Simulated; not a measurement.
# Au6Sb6K2, PBE: a self-consistent calculation at fixed positions

Program: an electronic-structure code (development build), plane waves with its own PAW datasets. The cell is a known structure type with other elements put in, then strained and with its atoms displaced. It was generated, and needn't be a real material.

## Input

Lengths are in Å, energies in eV and positions fractional. Keys for the starting density, mixing and convergence are left out.

```yaml
crystal:
  lattice:
    - [4.68727, -0.002362, 0.002297]
    - [-0.00388, 7.70455, -0.00184]
    - [0.004568, -0.002227, 9.336532]
  atoms:
    - { symbol: Au, position: [0.230096, 0.250472, 0.073194] }
    - { symbol: Au, position: [0.745439, 0.768244, 0.944701] }
    - { symbol: Au, position: [0.234599, 0.536787, 0.579059] }
    - { symbol: Au, position: [0.212033, 0.965867, 0.571394] }
    - { symbol: Au, position: [0.80372, 0.452711, 0.422347] }
    - { symbol: Au, position: [0.70805, 0.026341, 0.425325] }
    - { symbol: Sb, position: [0.253086, 0.256406, 0.389287] }
    - { symbol: Sb, position: [0.743953, 0.739524, 0.646375] }
    - { symbol: Sb, position: [0.234766, 0.529341, 0.890767] }
    - { symbol: Sb, position: [0.227043, 0.962586, 0.883382] }
    - { symbol: Sb, position: [0.695824, 0.464998, 0.124106] }
    - { symbol: Sb, position: [0.728886, 0.035234, 0.145396] }
    - { symbol: K, position: [0.213291, 0.758407, 0.272066] }
    - { symbol: K, position: [0.747452, 0.232571, 0.707557] }
kpoints:
  mp_grid: { grid: [4, 3, 2], shift: [0.0, 0.5, 0.5] }
magnetization:
  spin_polarized: false
scf:
  occupations: { method: fermi_dirac }
  lower_state_search: "off"
hamiltonian:
  pseudopotentials: { kind: paw }
  xc: pbe
basis:
  ecutwfc: 420
```

## Result

- Free energy: -120879.5697 eV per cell, -8634.2550 eV per atom (its zero depends on the PAW datasets)
- Energy extrapolated to zero smearing: -120879.4632 eV per cell
- Valence electrons: 222
- k-points at the start of the run: 12
- Spin: not polarised

Electrons near each atom are the smooth valence density's integral over a sphere (radii in Å: Au 1.40, Sb 1.40, K 1.40). The spheres may overlap, only waves up to 11 Å⁻¹ are summed, and the values aren't ionic charges.

| Atom | Electrons |
|---|---|
| Au 1 | 17.89 |
| Au 2 | 17.91 |
| Au 3 | 17.91 |
| Au 4 | 17.89 |
| Au 5 | 17.96 |
| Au 6 | 17.96 |
| Sb 7 | 13.13 |
| Sb 8 | 13.03 |
| Sb 9 | 13.03 |
| Sb 10 | 13.04 |
| Sb 11 | 13.06 |
| Sb 12 | 13.10 |
| K 13 | 7.88 |
| K 14 | 7.89 |

Long-wave Fourier components of the smooth valence density, as its integral over the cell times exp(-iG·r), in electrons:

| h k l | d, Å | Re | Im |
|---|---|---|---|
| 0 0 1 | 9.336 | -13.8 | -2.80 |
| 0 1 0 | 7.705 | 2.28 | -0.66 |
| 0 1 -1 | 5.944 | 31.0 | 4.81 |
| 0 1 1 | 5.941 | -31.7 | 3.51 |
| 1 0 0 | 4.687 | 5.83 | -1.21 |
| 0 0 2 | 4.668 | 44.3 | -3.45 |
| 1 0 1 | 4.191 | 11.5 | 4.41 |
| 1 0 -1 | 4.187 | -22.1 | -4.45 |
| 1 -1 0 | 4.006 | 12.7 | 2.42 |
| 1 1 0 | 4.003 | -19.9 | 4.45 |
| 0 1 -2 | 3.993 | 1.41 | -4.26 |
| 0 1 2 | 3.992 | -4.50 | 0.26 |
| 0 2 0 | 3.852 | 27.9 | 5.87 |
| 1 -1 1 | 3.683 | 24.2 | 5.81 |

This state isn't known to be the ground state.
